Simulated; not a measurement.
# S8Tl6Sb2, PBE: a self-consistent calculation at fixed positions

Program: an electronic-structure code (development build), plane waves with its own PAW datasets. The cell is a slab in vacuum. It was generated, and needn't be a real material.

## Input

Lengths are in Å, energies in eV and positions fractional. Keys for the starting density, mixing and convergence are left out.

```yaml
crystal:
  lattice:
    - [6.663756, 0.0, 0.0]
    - [-1.891593, 6.168122, 0.0]
    - [0.0, 0.0, 26.44660555]
  atoms:
    - { symbol: S, position: [0.446882, 0.989559, 0.37902037] }
    - { symbol: Tl, position: [0.812408, 0.776175, 0.55468646] }
    - { symbol: Sb, position: [0.52259, 0.012409, 0.65979903] }
    - { symbol: S, position: [0.743301, 0.241245, 0.59879055] }
    - { symbol: Tl, position: [0.5191, 0.478674, 0.34569815] }
    - { symbol: Tl, position: [0.2606, 0.314895, 0.55766663] }
    - { symbol: S, position: [0.939845, 0.070693, 0.45852915] }
    - { symbol: S, position: [0.522201, 0.638212, 0.65957613] }
    - { symbol: Tl, position: [0.914603, 0.951173, 0.35251715] }
    - { symbol: Sb, position: [0.569824, 0.099382, 0.45417252] }
    - { symbol: S, position: [0.368872, 0.890289, 0.5170744] }
    - { symbol: S, position: [0.003648, 0.405705, 0.32140231] }
    - { symbol: S, position: [0.56296, 0.461836, 0.4673543] }
    - { symbol: Tl, position: [0.112261, 0.588947, 0.43382219] }
    - { symbol: S, position: [0.163416, 0.040608, 0.65436083] }
    - { symbol: Tl, position: [0.001013, 0.54046, 0.6785977] }
kpoints:
  mp_grid: { grid: [3, 3, 1], shift: [0.0, 0.0, 0.0] }
magnetization:
  spin_polarized: false
scf:
  occupations: { method: fermi_dirac }
  lower_state_search: "off"
hamiltonian:
  pseudopotentials: { kind: paw }
  xc: pbe
efield:
  axis: 3
  dipole_correction: true
basis:
  ecutwfc: 420
```

## Result

- Free energy: -88852.2322 eV per cell, -5553.2645 eV per atom (its zero depends on the PAW datasets)
- Energy extrapolated to zero smearing: -88852.0772 eV per cell
- Valence electrons: 156
- k-points at the start of the run: 5
- Spin: not polarised

Electrons near each atom are the smooth valence density's integral over a sphere (radii in Å: S 1.32, Tl 1.40, Sb 1.40). The spheres may overlap, only waves up to 11 Å⁻¹ are summed, and the values aren't ionic charges.

| Atom | Electrons |
|---|---|
| S 1 | 5.41 |
| Tl 2 | 11.13 |
| Sb 3 | 13.09 |
| S 4 | 5.22 |
| Tl 5 | 11.12 |
| Tl 6 | 11.13 |
| S 7 | 5.18 |
| S 8 | 5.17 |
| Tl 9 | 11.15 |
| Sb 10 | 13.39 |
| S 11 | 5.29 |
| S 12 | 4.99 |
| S 13 | 5.25 |
| Tl 14 | 11.13 |
| S 15 | 5.17 |
| Tl 16 | 11.13 |

Long-wave Fourier components of the smooth valence density, as the integral over the cell of the density times exp(-iG·r), in electrons:

| h k l | d, Å | Re | Im |
|---|---|---|---|
| 0 0 1 | 26.447 | -114 | 4.52 |
| 0 0 2 | 13.223 | 27.6 | -0.23 |
| 0 0 3 | 8.816 | 31.3 | -9.82 |
| 0 0 4 | 6.612 | -27.3 | 14.3 |
| 1 0 0 | 6.371 | -8.65 | 5.94 |
| 1 0 1 | 6.194 | 12.1 | -6.52 |
| 1 0 -1 | 6.194 | 5.50 | -1.26 |
| 0 1 0 | 6.168 | 6.54 | -2.49 |
| 0 1 1 | 6.007 | -10.7 | 6.89 |
| 0 1 -1 | 6.007 | -5.12 | -0.74 |
| 1 0 2 | 5.739 | -10.1 | 1.69 |
| 1 0 -2 | 5.739 | -4.38 | -2.89 |
| 0 1 2 | 5.590 | 9.32 | -7.44 |
| 0 1 -2 | 5.590 | 7.24 | -0.46 |

This state isn't known to be the ground state.
